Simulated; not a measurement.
# Mn2Ti2Sn2, PBE: a self-consistent calculation at fixed positions

Program: an electronic-structure code (development build), plane waves with its own PAW datasets. The cell is a known structure type with other elements put in, then strained and with its atoms displaced. It was generated, and needn't be a real material.

## Input

Lengths are in Å, energies in eV and positions fractional. Keys for the starting density, mixing and convergence are left out.

```yaml
crystal:
  lattice:
    - [4.253875, 0.007643, 0.001292]
    - [0.007643, 4.246776, 0.009397]
    - [0.002151, 0.015642, 7.066457]
  atoms:
    - { symbol: Mn, position: [0.671486, 0.216461, 0.474467] }
    - { symbol: Mn, position: [0.25114, 0.740711, 0.513527] }
    - { symbol: Ti, position: [0.30263, 0.270672, 0.16199] }
    - { symbol: Ti, position: [0.819682, 0.812195, 0.768758] }
    - { symbol: Sn, position: [0.237885, 0.219493, 0.752463] }
    - { symbol: Sn, position: [0.801135, 0.757569, 0.266181] }
kpoints:
  mp_grid: { grid: [4, 4, 3], shift: [0.0, 0.0, 0.0] }
magnetization:
  spin_polarized: false
scf:
  occupations: { method: fermi_dirac }
  lower_state_search: "off"
hamiltonian:
  pseudopotentials: { kind: paw }
  xc: pbe
basis:
  ecutwfc: 420
```

## Result

- Free energy: -24843.0918 eV per cell, -4140.5153 eV per atom (its zero depends on the PAW datasets)
- Energy extrapolated to zero smearing: -24842.9269 eV per cell
- Valence electrons: 82
- k-points at the start of the run: 26
- Spin: not polarised

Electrons near each atom are the smooth valence density's integral over a sphere (radii in Å: Mn 1.40, Ti 1.40, Sn 1.40). The spheres may overlap, only waves up to 11 Å⁻¹ are summed, and the values aren't ionic charges.

| Atom | Electrons |
|---|---|
| Mn 1 | 14.46 |
| Mn 2 | 14.46 |
| Ti 3 | 10.51 |
| Ti 4 | 10.75 |
| Sn 5 | 12.50 |
| Sn 6 | 12.41 |

Long-wave Fourier components of the smooth valence density, as its integral over the cell times exp(-iG·r), in electrons:

| h k l | d, Å | Re | Im |
|---|---|---|---|
| 0 0 1 | 7.066 | -21.9 | 0.56 |
| 1 0 0 | 4.254 | -0.94 | -2.36 |
| 0 1 0 | 4.247 | 6.69 | -0.17 |
| 0 1 1 | 3.647 | -0.69 | 0.13 |
| 1 0 1 | 3.645 | 11.1 | 1.67 |
| 1 0 -1 | 3.643 | -2.70 | -7.32 |
| 0 1 -1 | 3.633 | -3.22 | -9.91 |
| 0 0 2 | 3.533 | -7.95 | -1.57 |
| 1 1 0 | 3.011 | -8.47 | 16.7 |
| 1 -1 0 | 3.000 | 9.87 | -7.21 |
| 1 1 1 | 2.773 | -17.0 | -5.04 |
| 1 1 -1 | 2.766 | -23.5 | -5.16 |
| 1 -1 -1 | 2.764 | 25.2 | -0.49 |
| 1 -1 1 | 2.759 | 20.2 | 3.60 |

This state isn't known to be the ground state.
